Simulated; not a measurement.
# RuPtCd6, BLYP: a self-consistent calculation at fixed positions

Program: an electronic-structure code (development build), plane waves with its own PAW datasets. The cell is a known structure type with other elements put in, at an estimated volume. It was generated, and needn't be a real material.

## Input

Lengths are in Å, energies in eV and positions fractional. Keys for the starting density, mixing and convergence are left out.

```yaml
crystal:
  lattice:
    - [6.207094, 0.0, 0.0]
    - [-3.103547, 5.375506, 0.0]
    - [0.0, -3.583667, 5.879368]
  atoms:
    - { symbol: Ru, position: [0.0, 0.0, 0.0] }
    - { symbol: Pt, position: [0.5, 0.0, 0.5] }
    - { symbol: Cd, position: [0.2743, 0.1651, 0.7361] }
    - { symbol: Cd, position: [0.571, 0.8453, 0.7361] }
    - { symbol: Cd, position: [0.8908, 0.4618, 0.7361] }
    - { symbol: Cd, position: [0.7257, 0.8349, 0.2639] }
    - { symbol: Cd, position: [0.429, 0.1547, 0.2639] }
    - { symbol: Cd, position: [0.1092, 0.5382, 0.2639] }
kpoints:
  mp_grid: { grid: [4, 4, 3], shift: [0.0, 0.0, 0.5] }
magnetization:
  spin_polarized: false
scf:
  occupations: { method: fermi_dirac }
  lower_state_search: "off"
hamiltonian:
  pseudopotentials: { kind: paw }
  xc: blyp
basis:
  ecutwfc: 420
```

## Result

- Free energy: -68057.1957 eV per cell, -8507.1495 eV per atom (its zero depends on the PAW datasets)
- Energy extrapolated to zero smearing: -68057.1392 eV per cell
- Valence electrons: 154
- k-points at the start of the run: 26
- Spin: not polarised

Electrons near each atom are the smooth valence density's integral over a sphere (radii in Å: Ru 1.40, Pt 1.40, Cd 1.40). The spheres may overlap, only waves up to 11 Å⁻¹ are summed, and the values aren't ionic charges.

| Atom | Electrons |
|---|---|
| Ru 1 | 15.06 |
| Pt 2 | 17.85 |
| Cd 3 | 18.92 |
| Cd 4 | 18.92 |
| Cd 5 | 18.92 |
| Cd 6 | 18.92 |
| Cd 7 | 18.92 |
| Cd 8 | 18.92 |

Long-wave Fourier components of the smooth valence density, as its integral over the cell times exp(-iG·r), in electrons:

| h k l | d, Å | Re | Im |
|---|---|---|---|
| 0 0 1 | 5.879 | -11.0 | 0.00 |
| 0 1 -1 | 5.142 | -11.3 | 0.00 |
| 1 0 0 | 5.142 | -11.3 | 0.00 |
| 1 -1 0 | 5.142 | -11.3 | 0.00 |
| 0 1 0 | 4.590 | 30.7 | 0.00 |
| 1 0 -1 | 4.590 | 30.7 | 0.00 |
| 1 -1 1 | 4.590 | 30.7 | 0.00 |
| 0 1 -2 | 3.409 | 21.4 | 0.00 |
| 1 0 1 | 3.409 | 21.4 | 0.00 |
| 1 -1 -1 | 3.409 | 21.4 | 0.00 |
| 1 1 -1 | 3.103 | -18.9 | 0.00 |
| 1 -2 1 | 3.103 | -18.9 | 0.00 |
| 2 -1 0 | 3.103 | -18.9 | 0.00 |
| 0 1 1 | 2.949 | 5.69 | 0.00 |

This state isn't known to be the ground state.
